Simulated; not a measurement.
# Ti7Te2Ni2, r2SCAN: a self-consistent calculation at fixed positions

Program: an electronic-structure code (development build), plane waves with its own PAW datasets. The cell is a known structure type with other elements put in, at an estimated volume. It was generated, and needn't be a real material.

## Input

Lengths are in Å, energies in eV and positions fractional. Keys for the starting density, mixing and convergence are left out.

```yaml
crystal:
  lattice:
    - [0.0, 3.434561, 0.0]
    - [6.866526, -1.71728, 4.223059]
    - [6.866526, 1.71728, -4.223059]
  atoms:
    - { symbol: Ti, position: [0.3195, 0.8195, 0.1805] }
    - { symbol: Ti, position: [0.94043, 0.12545, 0.24459] }
    - { symbol: Ti, position: [0.94043, 0.75541, 0.87455] }
    - { symbol: Ti, position: [0.58675, 0.73215, 0.55865] }
    - { symbol: Ti, position: [0.58675, 0.44135, 0.26785] }
    - { symbol: Ti, position: [0.73555, 0.10356, 0.63246] }
    - { symbol: Ti, position: [0.73555, 0.36754, 0.89644] }
    - { symbol: Te, position: [0.0836, 0.0836, 0.9164] }
    - { symbol: Te, position: [0.9824, 0.4824, 0.5176] }
    - { symbol: Ni, position: [0.2472, 0.985, 0.4906] }
    - { symbol: Ni, position: [0.2472, 0.5094, 0.015] }
kpoints:
  mp_grid: { grid: [6, 3, 3], shift: [0.0, 0.0, 0.0] }
magnetization:
  spin_polarized: false
scf:
  occupations: { method: fermi_dirac, width: 0.0146 }
  lower_state_search: "off"
hamiltonian:
  pseudopotentials: { kind: paw }
  xc: r2scan
basis:
  ecutwfc: 500
```

## Result

- Free energy: -43214.7216 eV per cell, -3928.6111 eV per atom (its zero depends on the PAW datasets)
- Energy extrapolated to zero smearing: -43214.7167 eV per cell
- Valence electrons: 152
- k-points at the start of the run: 20
- Spin: not polarised

Electrons near each atom are the smooth valence density's integral over a sphere (radii in Å: Ti 1.40, Te 1.40, Ni 1.38). The spheres may overlap, only waves up to 11 Å⁻¹ are summed, and the values aren't ionic charges.

| Atom | Electrons |
|---|---|
| Ti 1 | 10.64 |
| Ti 2 | 10.79 |
| Ti 3 | 10.79 |
| Ti 4 | 10.78 |
| Ti 5 | 10.78 |
| Ti 6 | 10.89 |
| Ti 7 | 10.89 |
| Te 8 | 14.43 |
| Te 9 | 14.42 |
| Ni 10 | 17.91 |
| Ni 11 | 17.91 |

Long-wave Fourier components of the smooth valence density, as its integral over the cell times exp(-iG·r), in electrons:

| h k l | d, Å | Re | Im |
|---|---|---|---|
| 0 0 1 | 7.194 | 0.71 | 0.86 |
| 0 1 0 | 7.194 | 0.71 | -0.86 |
| 0 1 1 | 6.867 | -16.6 | 0.00 |
| 0 1 -1 | 4.223 | -15.6 | -8.84 |
| 0 1 2 | 4.025 | -0.51 | 6.54 |
| 0 2 1 | 4.025 | -0.51 | -6.54 |
| 0 0 2 | 3.597 | 30.8 | 3.30 |
| 0 2 0 | 3.597 | 30.8 | -3.30 |
| 0 2 2 | 3.433 | 25.8 | 0.00 |
| 1 0 1 | 3.332 | -4.85 | 0.00 |
| 1 -1 0 | 3.332 | -4.85 | 0.00 |
| 1 0 0 | 3.182 | 15.3 | -10.2 |
| 1 -1 1 | 3.182 | 15.3 | 10.1 |
| 1 0 2 | 2.887 | 7.72 | -9.94 |

This state isn't known to be the ground state.
